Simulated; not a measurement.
# VF6Rb2, a composed functional: a self-consistent calculation at fixed positions

Program: an electronic-structure code (development build), plane waves with its own PAW datasets. The cell is a known structure type with other elements put in, at an estimated volume. It was generated, and needn't be a real material.

## Input

Lengths are in Å, energies in eV and positions fractional. Keys for the starting density, mixing and convergence are left out.

```yaml
crystal:
  lattice:
    - [0.0, 4.25187314, 4.25187314]
    - [4.25187314, 0.0, 4.25187314]
    - [4.25187314, 4.25187314, 0.0]
  atoms:
    - { symbol: V, position: [0.0, 0.0, 0.0] }
    - { symbol: F, position: [0.79, 0.21, 0.21] }
    - { symbol: F, position: [0.21, 0.79, 0.21] }
    - { symbol: F, position: [0.21, 0.79, 0.79] }
    - { symbol: F, position: [0.79, 0.21, 0.79] }
    - { symbol: F, position: [0.21, 0.21, 0.79] }
    - { symbol: F, position: [0.79, 0.79, 0.21] }
    - { symbol: Rb, position: [0.25, 0.25, 0.25] }
    - { symbol: Rb, position: [0.75, 0.75, 0.75] }
kpoints:
  mp_grid: { grid: [4, 4, 4], shift: [0.0, 0.0, 0.0] }
magnetization:
  spin_polarized: false
scf:
  occupations: { method: fermi_dirac }
  lower_state_search: "off"
hamiltonian:
  pseudopotentials: { kind: paw }
  xc:
    exchange: { pbe: { weight: 1.0, kappa: 0.739, mu: 0.2071 } }
    correlation: { pbe: { weight: 1.0, beta: 0.0482 } }
basis:
  ecutwfc: 420
```

## Result

- Free energy: -14300.8917 eV per cell, -1588.9880 eV per atom (its zero depends on the PAW datasets)
- Energy extrapolated to zero smearing: -14300.7589 eV per cell
- Valence electrons: 73
- k-points at the start of the run: 8
- Spin: not polarised

Electrons near each atom are the smooth valence density's integral over a sphere (radii in Å: V 1.40, F 0.96, Rb 1.40). The spheres may overlap, only waves up to 11 Å⁻¹ are summed, and the values aren't ionic charges.

| Atom | Electrons |
|---|---|
| V 1 | 14.95 |
| F 2 | 6.75 |
| F 3 | 6.75 |
| F 4 | 6.75 |
| F 5 | 6.75 |
| F 6 | 6.75 |
| F 7 | 6.75 |
| Rb 8 | 7.45 |
| Rb 9 | 7.45 |

Long-wave Fourier components of the smooth valence density, as its integral over the cell times exp(-iG·r), in electrons:

| h k l | d, Å | Re | Im |
|---|---|---|---|
| 0 0 1 | 4.910 | 20.0 | 0.00 |
| 0 1 0 | 4.910 | 20.0 | 0.00 |
| 1 0 0 | 4.910 | 20.0 | 0.00 |
| 1 1 1 | 4.910 | 20.0 | 0.00 |
| 0 1 1 | 4.252 | 12.3 | 0.00 |
| 1 0 1 | 4.252 | 12.3 | 0.00 |
| 1 1 0 | 4.252 | 12.3 | 0.00 |
| 0 1 -1 | 3.006 | 8.27 | 0.00 |
| 1 0 -1 | 3.006 | 8.27 | 0.00 |
| 1 1 2 | 3.006 | 8.27 | 0.00 |
| 1 2 1 | 3.006 | 8.27 | 0.00 |
| 1 -1 0 | 3.006 | 8.27 | 0.00 |
| 2 1 1 | 3.006 | 8.27 | 0.00 |
| 0 1 2 | 2.564 | 5.36 | 0.00 |

This state isn't known to be the ground state.
